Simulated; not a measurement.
# Zr2Au2Bi2, HSE06: a self-consistent calculation at fixed positions

Program: an electronic-structure code (development build), plane waves with its own PAW datasets. The cell is a known structure type with other elements put in, at an estimated volume. It was generated, and needn't be a real material.

## Input

Lengths are in Å, energies in eV and positions fractional. Keys for the starting density, mixing and convergence are left out.

```yaml
crystal:
  lattice:
    - [2.271321, 3.934041, 0.0]
    - [-2.271321, 3.934041, 0.0]
    - [0.0, 0.0, 8.220334]
  atoms:
    - { symbol: Zr, position: [0.3333, 0.3334, 0.25] }
    - { symbol: Zr, position: [0.6666, 0.6667, 0.75] }
    - { symbol: Au, position: [0.0, 0.0, 0.0] }
    - { symbol: Au, position: [0.0, 0.0, 0.5] }
    - { symbol: Bi, position: [0.3333, 0.3334, 0.75] }
    - { symbol: Bi, position: [0.6666, 0.6667, 0.25] }
kpoints:
  mp_grid: { grid: [3, 3, 1], shift: [0, 0, 0] }
magnetization:
  spin_polarized: false
scf:
  occupations: { method: fermi_dirac }
hamiltonian:
  pseudopotentials: { kind: paw }
  xc: hse06
basis:
  ecutwfc: 420
```

## Result

The hybrid ran on the mesh above. Its free energy and density were then corrected to a 5×5×3 mesh, by adding the change that a PBE run showed between the two meshes.

- Free energy: -59474.2470 eV per cell, -9912.3745 eV per atom (its zero depends on the PAW datasets)
- Valence electrons: 92
- k-points at the start of the run: 4
- Spin: not polarised

Electrons near each atom are the smooth valence density's integral over a sphere (radii in Å: Zr 1.40, Au 1.40, Bi 1.40). The spheres may overlap, only waves up to 11 Å⁻¹ are summed, and the values aren't ionic charges.

| Atom | Electrons |
|---|---|
| Zr 1 | 10.16 |
| Zr 2 | 10.16 |
| Au 3 | 17.74 |
| Au 4 | 17.74 |
| Bi 5 | 13.25 |
| Bi 6 | 13.25 |

Long-wave Fourier components of the smooth valence density, as its integral over the cell times exp(-iG·r), in electrons:

| h k l | d, Å | Re | Im |
|---|---|---|---|
| 0 0 2 | 4.110 | -7.60 | 0.00 |
| 0 1 0 | 3.934 | 10.8 | 0.01 |
| 1 0 0 | 3.934 | 10.8 | -0.01 |
| 1 1 0 | 3.934 | 10.8 | 0.00 |
| 0 1 1 | 3.549 | 4.09 | 0.00 |
| 0 1 -1 | 3.549 | -4.09 | 0.00 |
| 1 0 1 | 3.549 | 4.09 | 0.00 |
| 1 0 -1 | 3.549 | -4.09 | 0.00 |
| 1 1 1 | 3.549 | -4.09 | 0.00 |
| 1 1 -1 | 3.549 | 4.09 | 0.00 |
| 0 1 2 | 2.842 | 35.4 | 0.00 |
| 0 1 -2 | 2.842 | 35.4 | 0.00 |
| 1 0 2 | 2.842 | 35.4 | 0.00 |
| 1 0 -2 | 2.842 | 35.4 | 0.00 |

This state isn't known to be the ground state.
